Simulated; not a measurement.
# Ga8H8Sr4, r2SCAN: a self-consistent calculation at fixed positions

Program: an electronic-structure code (development build), plane waves with its own PAW datasets. The cell is strained, with displaced atoms. It was generated, and needn't be a real material.

## Input

Lengths are in Å, energies in eV and positions fractional. Keys for the starting density, mixing and convergence are left out.

```yaml
crystal:
  lattice:
    - [6.476712, 3.920719, 0.197666]
    - [-4.377521, 7.944864, -0.157313]
    - [0.147778, -0.011827, 4.706084]
  atoms:
    - { symbol: Ga, position: [0.162474, 0.247235, 0.464723] }
    - { symbol: Ga, position: [0.176844, 0.745171, 0.466582] }
    - { symbol: Ga, position: [0.688819, 0.001807, 0.480716] }
    - { symbol: Ga, position: [0.662847, 0.502975, 0.465649] }
    - { symbol: Ga, position: [0.332864, 0.495793, 0.522878] }
    - { symbol: Ga, position: [0.340965, 0.988035, 0.524977] }
    - { symbol: Ga, position: [0.851912, 0.243444, 0.525114] }
    - { symbol: Ga, position: [0.839287, 0.753356, 0.528894] }
    - { symbol: H, position: [0.16985, 0.252443, 0.108927] }
    - { symbol: H, position: [0.154231, 0.738302, 0.105509] }
    - { symbol: H, position: [0.683465, 0.99556, 0.110833] }
    - { symbol: H, position: [0.667974, 0.495628, 0.118724] }
    - { symbol: H, position: [0.343326, 0.492817, 0.915254] }
    - { symbol: H, position: [0.329175, 0.00826, 0.890743] }
    - { symbol: H, position: [0.845095, 0.257469, 0.895445] }
    - { symbol: H, position: [0.838307, 0.75371, 0.863577] }
    - { symbol: Sr, position: [0.006854, 0.007938, 0.007751] }
    - { symbol: Sr, position: [0.999673, 0.49525, 0.001945] }
    - { symbol: Sr, position: [0.497364, 0.740037, 0.986153] }
    - { symbol: Sr, position: [0.498989, 0.25659, 0.006179] }
kpoints:
  mp_grid: { grid: [3, 2, 4], shift: [0.0, 0.5, 0.5] }
magnetization:
  spin_polarized: false
scf:
  occupations: { method: methfessel_paxton, width: 0.0108 }
  lower_state_search: "off"
hamiltonian:
  pseudopotentials: { kind: paw }
  xc: r2scan
basis:
  ecutwfc: 500
```

## Result

- Free energy: -44679.5788 eV per cell, -2233.9789 eV per atom (its zero depends on the PAW datasets)
- Energy extrapolated to zero smearing: -44679.5788 eV per cell
- Valence electrons: 152
- k-points at the start of the run: 12
- Spin: not polarised

Electrons near each atom are the smooth valence density's integral over a sphere (radii in Å: Ga 1.40, H 0.66, Sr 1.40). The spheres may overlap, only waves up to 11 Å⁻¹ are summed, and the values aren't ionic charges.

| Atom | Electrons |
|---|---|
| Ga 1 | 12.27 |
| Ga 2 | 12.23 |
| Ga 3 | 12.20 |
| Ga 4 | 12.22 |
| Ga 5 | 12.16 |
| Ga 6 | 12.15 |
| Ga 7 | 12.23 |
| Ga 8 | 12.31 |
| H 9 | 0.69 |
| H 10 | 0.67 |
| H 11 | 0.66 |
| H 12 | 0.70 |
| H 13 | 0.66 |
| H 14 | 0.67 |
| H 15 | 0.67 |
| H 16 | 0.70 |
| Sr 17 | 8.00 |
| Sr 18 | 7.99 |
| Sr 19 | 7.99 |
| Sr 20 | 7.99 |

Long-wave Fourier components of the smooth valence density, as the integral over the cell of the density times exp(-iG·r), in electrons:

| h k l | d, Å | Re | Im |
|---|---|---|---|
| 0 1 0 | 9.059 | -0.45 | -0.11 |
| 1 0 0 | 7.557 | 2.17 | -0.81 |
| 1 1 0 | 5.927 | 2.74 | -0.93 |
| 1 -1 0 | 5.686 | 2.15 | 4.16 |
| 0 0 1 | 4.699 | -54.2 | -1.53 |
| 0 2 0 | 4.529 | -0.03 | -0.37 |
| 0 1 -1 | 4.235 | -0.09 | -2.46 |
| 0 1 1 | 4.110 | -2.74 | -0.12 |
| 1 0 1 | 4.089 | -2.60 | -1.14 |
| 1 2 0 | 3.959 | -19.7 | 0.29 |
| 1 0 -1 | 3.899 | -0.34 | 0.39 |
| 1 -2 0 | 3.815 | -22.6 | 3.43 |
| 2 0 0 | 3.778 | -19.5 | 3.66 |
| 1 -1 1 | 3.740 | -1.31 | -3.97 |

This state isn't known to be the ground state.
